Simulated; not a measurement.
# La6SbO6, PBE: a self-consistent calculation at fixed positions

Program: an electronic-structure code (development build), plane waves with its own PAW datasets. The cell is a crystal's, with a point defect. It was generated, and needn't be a real material.

## Input

Lengths are in Å, energies in eV and positions fractional. Keys for the starting density, mixing and convergence are left out.

```yaml
crystal:
  lattice:
    - [0.026878, 4.141074, -0.034847]
    - [7.01653, -2.025175, 0.052796]
    - [-1.086032, 2.155838, -10.788722]
  atoms:
    - { symbol: La, position: [0.615818, 0.791899, 0.55463] }
    - { symbol: La, position: [0.371042, 0.200424, 0.44593] }
    - { symbol: La, position: [0.629759, 0.357652, 0.108938] }
    - { symbol: La, position: [0.352364, 0.644066, 0.898646] }
    - { symbol: La, position: [0.151228, 0.094453, 0.792678] }
    - { symbol: La, position: [0.850573, 0.911207, 0.2041] }
    - { symbol: Sb, position: [0.118326, 0.562917, 0.314847] }
    - { symbol: O, position: [0.187745, 0.959562, 0.592233] }
    - { symbol: O, position: [0.829809, 0.038206, 0.410257] }
    - { symbol: O, position: [0.424628, 0.063969, 0.198633] }
    - { symbol: O, position: [0.566509, 0.92171, 0.796673] }
    - { symbol: O, position: [0.173255, 0.325392, 0.988412] }
    - { symbol: O, position: [0.842999, 0.689149, 0.014469] }
kpoints:
  mp_grid: { grid: [5, 3, 2], shift: [0.5, 0.5, 0.0] }
magnetization:
  spin_polarized: false
scf:
  occupations: { method: fermi_dirac }
  lower_state_search: "off"
hamiltonian:
  pseudopotentials: { kind: paw }
  xc: pbe
total_charge: -1
basis:
  ecutwfc: 420
```

## Result

- Free energy: -47400.1400 eV per cell, -3646.1646 eV per atom (its zero depends on the PAW datasets)
- Energy extrapolated to zero smearing: -47399.9903 eV per cell
- Valence electrons: 118
- k-points at the start of the run: 16
- Spin: not polarised

Electrons near each atom are the smooth valence density's integral over a sphere (radii in Å: La 1.40, Sb 1.40, O 0.95). The spheres may overlap, only waves up to 11 Å⁻¹ are summed, and the values aren't ionic charges.

| Atom | Electrons |
|---|---|
| La 1 | 8.25 |
| La 2 | 8.26 |
| La 3 | 8.30 |
| La 4 | 8.29 |
| La 5 | 8.32 |
| La 6 | 8.36 |
| Sb 7 | 13.24 |
| O 8 | 5.72 |
| O 9 | 5.72 |
| O 10 | 5.69 |
| O 11 | 5.67 |
| O 12 | 5.64 |
| O 13 | 5.65 |

Long-wave Fourier components of the smooth valence density, as its integral over the cell times exp(-iG·r), in electrons:

| h k l | d, Å | Re | Im |
|---|---|---|---|
| 0 0 1 | 10.764 | 2.11 | -13.4 |
| 0 1 0 | 6.989 | 12.9 | 5.86 |
| 0 1 -1 | 6.171 | -9.60 | -12.5 |
| 0 1 1 | 5.596 | -19.4 | 9.06 |
| 0 0 2 | 5.382 | 0.29 | 8.00 |
| 0 1 -2 | 4.503 | -8.91 | 5.52 |
| 0 1 2 | 4.060 | -8.86 | -9.98 |
| 1 0 0 | 3.929 | -0.53 | -8.91 |
| 1 -1 1 | 3.922 | -3.47 | 7.23 |
| 1 0 1 | 3.909 | 5.87 | -4.88 |
| 1 -1 0 | 3.857 | 5.02 | 3.64 |
| 0 0 3 | 3.588 | -4.49 | 2.89 |
| 1 -1 2 | 3.533 | -6.17 | -8.90 |
| 1 0 -1 | 3.505 | -6.43 | 9.35 |

This state isn't known to be the ground state.
